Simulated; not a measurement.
# Au4Rb4O4, PBE with spin-orbit coupling: a self-consistent calculation at fixed positions

Program: an electronic-structure code (development build), plane waves with its own PAW datasets. The cell matches entry 8101135 of the Crystallography Open Database, at 1.033 times its volume per atom.

## Input

Lengths are in Å, energies in eV and positions fractional. Keys for the starting density, mixing and convergence are left out.

```yaml
crystal:
  lattice:
    - [0.0, 0.0, 5.883073]
    - [5.022949, -5.022949, 2.941536]
    - [5.022949, 5.022949, -2.941536]
  atoms:
    - { symbol: Au, position: [0.1482, 0.0, 0.2964] }
    - { symbol: Au, position: [0.1482, 0.7036, 0.0] }
    - { symbol: Au, position: [0.8518, 0.0, 0.7036] }
    - { symbol: Au, position: [0.8518, 0.2964, 0.0] }
    - { symbol: Rb, position: [0.5, 0.682, 0.682] }
    - { symbol: Rb, position: [0.182, 0.318, 0.682] }
    - { symbol: Rb, position: [0.5, 0.318, 0.318] }
    - { symbol: Rb, position: [0.818, 0.682, 0.318] }
    - { symbol: O, position: [0.0, 0.378, 0.378] }
    - { symbol: O, position: [0.378, 0.622, 0.378] }
    - { symbol: O, position: [0.0, 0.622, 0.622] }
    - { symbol: O, position: [0.622, 0.378, 0.622] }
kpoints:
  mp_grid: { grid: [4, 3, 3], shift: [0.0, 0.0, 0.0] }
magnetization:
  noncollinear: true
  spin_orbit: true
scf:
  occupations: { method: fermi_dirac }
hamiltonian:
  pseudopotentials: { kind: paw_fr }
  xc: pbe
basis:
  ecutwfc: 420
```

## Result

- Free energy: -68075.0086 eV per cell, -5672.9174 eV per atom (its zero depends on the PAW datasets)
- Energy extrapolated to zero smearing: -68074.9121 eV per cell
- Valence electrons: 136
- k-points at the start of the run: 14
- Spin: spinor wavefunctions, with every site's spin moment under 0.01 μB

Electrons near each atom are the smooth valence density's integral over a sphere (radii in Å: Au 1.40, Rb 1.40, O 0.95). The spheres may overlap, only waves up to 11 Å⁻¹ are summed, and the values aren't ionic charges.

| Atom | Electrons |
|---|---|
| Au 1 | 17.54 |
| Au 2 | 17.54 |
| Au 3 | 17.54 |
| Au 4 | 17.54 |
| Rb 5 | 7.70 |
| Rb 6 | 7.70 |
| Rb 7 | 7.70 |
| Rb 8 | 7.70 |
| O 9 | 5.44 |
| O 10 | 5.44 |
| O 11 | 5.44 |
| O 12 | 5.44 |

Long-wave Fourier components of the smooth valence density, as the integral over the cell of the density times exp(-iG·r), in electrons:

| h k l | d, Å | Re | Im |
|---|---|---|---|
| 0 0 1 | 7.104 | -4.77 | 0.00 |
| 0 1 0 | 7.104 | -4.77 | 0.00 |
| 1 0 0 | 5.077 | 33.2 | 0.00 |
| 1 0 -1 | 5.077 | 33.2 | 0.00 |
| 1 1 -1 | 5.077 | 33.2 | 0.00 |
| 1 1 0 | 5.077 | 33.2 | 0.00 |
| 0 1 -1 | 5.023 | -2.10 | 0.00 |
| 0 1 1 | 5.023 | -2.10 | 0.00 |
| 1 0 1 | 3.571 | -4.83 | 0.00 |
| 1 1 -2 | 3.571 | -4.83 | 0.00 |
| 1 0 -2 | 3.571 | -4.83 | 0.00 |
| 1 -1 0 | 3.571 | -4.83 | 0.00 |
| 1 1 1 | 3.571 | -4.83 | 0.00 |
| 1 2 -1 | 3.571 | -4.83 | 0.00 |

This state isn't known to be the ground state.
